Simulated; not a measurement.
# Co2VGa, a composed functional: a self-consistent calculation at fixed positions

Program: an electronic-structure code (development build), plane waves with its own PAW datasets. The cell matches entry 1524871 of the Crystallography Open Database, at 1.032 times its volume per atom.

## Input

Lengths are in Å, energies in eV and positions fractional. Keys for the starting density, mixing and convergence are left out.

```yaml
crystal:
  lattice:
    - [0.0, 2.921048, 2.921048]
    - [2.921048, 0.0, 2.921048]
    - [2.921048, 2.921048, 0.0]
  atoms:
    - { symbol: Co, position: [0.25, 0.25, 0.25] }
    - { symbol: Co, position: [0.75, 0.75, 0.75] }
    - { symbol: V, position: [0.5, 0.5, 0.5] }
    - { symbol: Ga, position: [0.0, 0.0, 0.0] }
kpoints:
  mp_grid: { grid: [5, 5, 5], shift: [0.0, 0.0, 0.0] }
magnetization:
  spin_polarized: false
scf:
  occupations: { method: gaussian, width: 0.0226 }
  lower_state_search: "off"
hamiltonian:
  pseudopotentials: { kind: paw }
  xc:
    exchange: { pbe: { weight: 1.0, kappa: 0.712, mu: 0.2349 } }
    correlation: { pbe: { weight: 1.0, beta: 0.0766 } }
basis:
  ecutwfc: 420
```

## Result

- Free energy: -16958.9659 eV per cell, -4239.7415 eV per atom (its zero depends on the PAW datasets)
- Energy extrapolated to zero smearing: -16958.9642 eV per cell
- Valence electrons: 60
- k-points at the start of the run: 10
- Spin: not polarised

Electrons near each atom are the smooth valence density's integral over a sphere (radii in Å: Co 1.39, V 1.40, Ga 1.40). The spheres may overlap, only waves up to 11 Å⁻¹ are summed, and the values aren't ionic charges.

| Atom | Electrons |
|---|---|
| Co 1 | 17.05 |
| Co 2 | 17.05 |
| V 3 | 12.53 |
| Ga 4 | 12.61 |

Long-wave Fourier components of the smooth valence density, as its integral over the cell times exp(-iG·r), in electrons:

| h k l | d, Å | Re | Im |
|---|---|---|---|
| 0 0 1 | 3.373 | 0.66 | 0.00 |
| 0 1 0 | 3.373 | 0.66 | 0.00 |
| 1 0 0 | 3.373 | 0.66 | 0.00 |
| 1 1 1 | 3.373 | 0.66 | 0.00 |
| 0 1 1 | 2.921 | -7.80 | 0.00 |
| 1 0 1 | 2.921 | -7.80 | 0.00 |
| 1 1 0 | 2.921 | -7.80 | 0.00 |
| 0 1 -1 | 2.066 | 32.6 | 0.00 |
| 1 0 -1 | 2.066 | 32.6 | 0.00 |
| 1 1 2 | 2.066 | 32.6 | 0.00 |
| 1 2 1 | 2.066 | 32.6 | 0.00 |
| 1 -1 0 | 2.066 | 32.6 | 0.00 |
| 2 1 1 | 2.066 | 32.6 | 0.00 |
| 0 1 2 | 1.762 | 1.44 | 0.00 |

This state isn't known to be the ground state.
